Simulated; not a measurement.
# IrRb2Cl6, a composed functional: a self-consistent calculation at fixed positions

Program: an electronic-structure code (development build), plane waves with its own PAW datasets. The cell is a slab in vacuum. It was generated, and needn't be a real material.

## Input

Lengths are in Å, energies in eV and positions fractional. Keys for the starting density, mixing and convergence are left out.

```yaml
crystal:
  lattice:
    - [6.819271, 0.0, 0.0]
    - [3.604879, -6.274549, 0.0]
    - [0.0, 0.0, 20.09848727]
  atoms:
    - { symbol: Ir, position: [0.203427, 0.16069, 0.49593212] }
    - { symbol: Rb, position: [0.545983, 0.488444, 0.57348398] }
    - { symbol: Rb, position: [0.839036, 0.839952, 0.4229174] }
    - { symbol: Cl, position: [0.349694, 0.296546, 0.42568975] }
    - { symbol: Cl, position: [0.525422, 0.988518, 0.57077857] }
    - { symbol: Cl, position: [0.06522, 0.99352, 0.5770826] }
    - { symbol: Cl, position: [0.860199, 0.324016, 0.42407975] }
    - { symbol: Cl, position: [0.038048, 0.471402, 0.56637531] }
    - { symbol: Cl, position: [0.359374, 0.829009, 0.4281288] }
kpoints:
  mp_grid: { grid: [3, 3, 1], shift: [0.0, 0.5, 0.0] }
magnetization:
  spin_polarized: false
scf:
  occupations: { method: fermi_dirac }
  lower_state_search: "off"
hamiltonian:
  pseudopotentials: { kind: paw }
  xc: { exchange: { rpbe: 0.83, b88: 0.17 }, correlation: pbe }
efield:
  axis: 3
  dipole_correction: true
basis:
  ecutwfc: 420
```

## Result

- Free energy: -25013.1553 eV per cell, -2779.2395 eV per atom (its zero depends on the PAW datasets)
- Energy extrapolated to zero smearing: -25013.0324 eV per cell
- Valence electrons: 77
- k-points at the start of the run: 5
- Spin: not polarised

Electrons near each atom are the smooth valence density's integral over a sphere (radii in Å: Ir 1.40, Rb 1.40, Cl 1.28). The spheres may overlap, only waves up to 11 Å⁻¹ are summed, and the values aren't ionic charges.

| Atom | Electrons |
|---|---|
| Ir 1 | 15.79 |
| Rb 2 | 7.44 |
| Rb 3 | 7.44 |
| Cl 4 | 6.30 |
| Cl 5 | 6.19 |
| Cl 6 | 6.18 |
| Cl 7 | 6.17 |
| Cl 8 | 6.20 |
| Cl 9 | 6.18 |

Long-wave Fourier components of the smooth valence density, as its integral over the cell times exp(-iG·r), in electrons:

| h k l | d, Å | Re | Im |
|---|---|---|---|
| 0 0 1 | 20.099 | -69.5 | -0.90 |
| 0 0 2 | 10.049 | 49.9 | 1.44 |
| 0 0 3 | 6.699 | -24.5 | -1.43 |
| 0 1 0 | 6.274 | 9.16 | -13.2 |
| 1 1 0 | 6.069 | -11.0 | -13.8 |
| 0 1 1 | 5.989 | -8.68 | 11.7 |
| 0 1 -1 | 5.989 | -8.81 | 14.2 |
| 1 0 0 | 5.913 | 3.13 | -13.6 |
| 1 1 1 | 5.810 | 12.0 | 15.1 |
| 1 1 -1 | 5.810 | 9.79 | 11.5 |
| 1 0 1 | 5.673 | -2.42 | 12.6 |
| 1 0 -1 | 5.673 | -3.82 | 14.4 |
| 0 1 2 | 5.322 | 7.56 | -9.79 |
| 0 1 -2 | 5.322 | 7.73 | -14.5 |

This state isn't known to be the ground state.
